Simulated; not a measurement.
# SnPd2ScCd2V6, r2SCAN: a self-consistent calculation at fixed positions

Program: an electronic-structure code (development build), plane waves with its own PAW datasets. The cell is a stack of two films. It was generated, and needn't be a real material.

## Input

Lengths are in Å, energies in eV and positions fractional. Keys for the starting density, mixing and convergence are left out.

```yaml
crystal:
  lattice:
    - [4.829612, 0.11123, 0.058012]
    - [-0.11123, -4.79244, 0.051336]
    - [0.173557, -0.153586, 14.184516]
  atoms:
    - { symbol: Sn, position: [0.484217, 0.264948, 0.033668] }
    - { symbol: Pd, position: [0.459838, 0.743947, 0.139462] }
    - { symbol: Pd, position: [0.97252, 0.258261, 0.146844] }
    - { symbol: Sc, position: [0.00226, 0.785167, 0.052743] }
    - { symbol: Cd, position: [0.269304, 0.637404, 0.501396] }
    - { symbol: Cd, position: [0.352499, 0.599262, 0.864837] }
    - { symbol: V, position: [0.814093, 0.094159, 0.511178] }
    - { symbol: V, position: [0.781968, 0.156469, 0.893929] }
    - { symbol: V, position: [0.372529, 0.165458, 0.294838] }
    - { symbol: V, position: [0.312151, 0.079449, 0.684509] }
    - { symbol: V, position: [0.798432, 0.605208, 0.3314] }
    - { symbol: V, position: [0.834989, 0.621566, 0.696641] }
kpoints:
  mp_grid: { grid: [4, 4, 2], shift: [0.0, 0.0, 0.5] }
magnetization:
  spin_polarized: false
scf:
  occupations: { method: fermi_dirac }
  lower_state_search: "off"
hamiltonian:
  pseudopotentials: { kind: paw }
  xc: r2scan
basis:
  ecutwfc: 500
```

## Result

- Free energy: -56171.2638 eV per cell, -4680.9386 eV per atom (its zero depends on the PAW datasets)
- Energy extrapolated to zero smearing: -56170.8902 eV per cell
- Valence electrons: 179
- k-points at the start of the run: 16
- Spin: not polarised

Electrons near each atom are the smooth valence density's integral over a sphere (radii in Å: Sn 1.40, Pd 1.40, Sc 1.40, Cd 1.40, V 1.40). The spheres may overlap, only waves up to 11 Å⁻¹ are summed, and the values aren't ionic charges.

| Atom | Electrons |
|---|---|
| Sn 1 | 12.36 |
| Pd 2 | 17.22 |
| Pd 3 | 17.18 |
| Sc 4 | 9.44 |
| Cd 5 | 18.55 |
| Cd 6 | 18.63 |
| V 7 | 11.38 |
| V 8 | 11.67 |
| V 9 | 11.42 |
| V 10 | 11.39 |
| V 11 | 11.41 |
| V 12 | 11.39 |

Long-wave Fourier components of the smooth valence density, as its integral over the cell times exp(-iG·r), in electrons:

| h k l | d, Å | Re | Im |
|---|---|---|---|
| 0 0 1 | 14.179 | 16.9 | -9.94 |
| 0 0 2 | 7.089 | 8.66 | -15.2 |
| 1 0 0 | 4.825 | -11.0 | -10.5 |
| 0 1 0 | 4.788 | -11.8 | 4.79 |
| 0 0 3 | 4.726 | -21.7 | -6.45 |
| 1 0 1 | 4.603 | -5.87 | 1.03 |
| 0 1 1 | 4.567 | -7.90 | -12.5 |
| 1 0 -1 | 4.533 | -13.6 | 3.63 |
| 0 1 -1 | 4.506 | 6.11 | -8.66 |
| 1 0 2 | 4.036 | -1.13 | -13.5 |
| 0 1 2 | 4.010 | 0.33 | -10.4 |
| 1 0 -2 | 3.943 | 5.17 | 6.89 |
| 0 1 -2 | 3.927 | 1.71 | 17.1 |
| 0 0 4 | 3.545 | -13.4 | -3.33 |

This state isn't known to be the ground state.
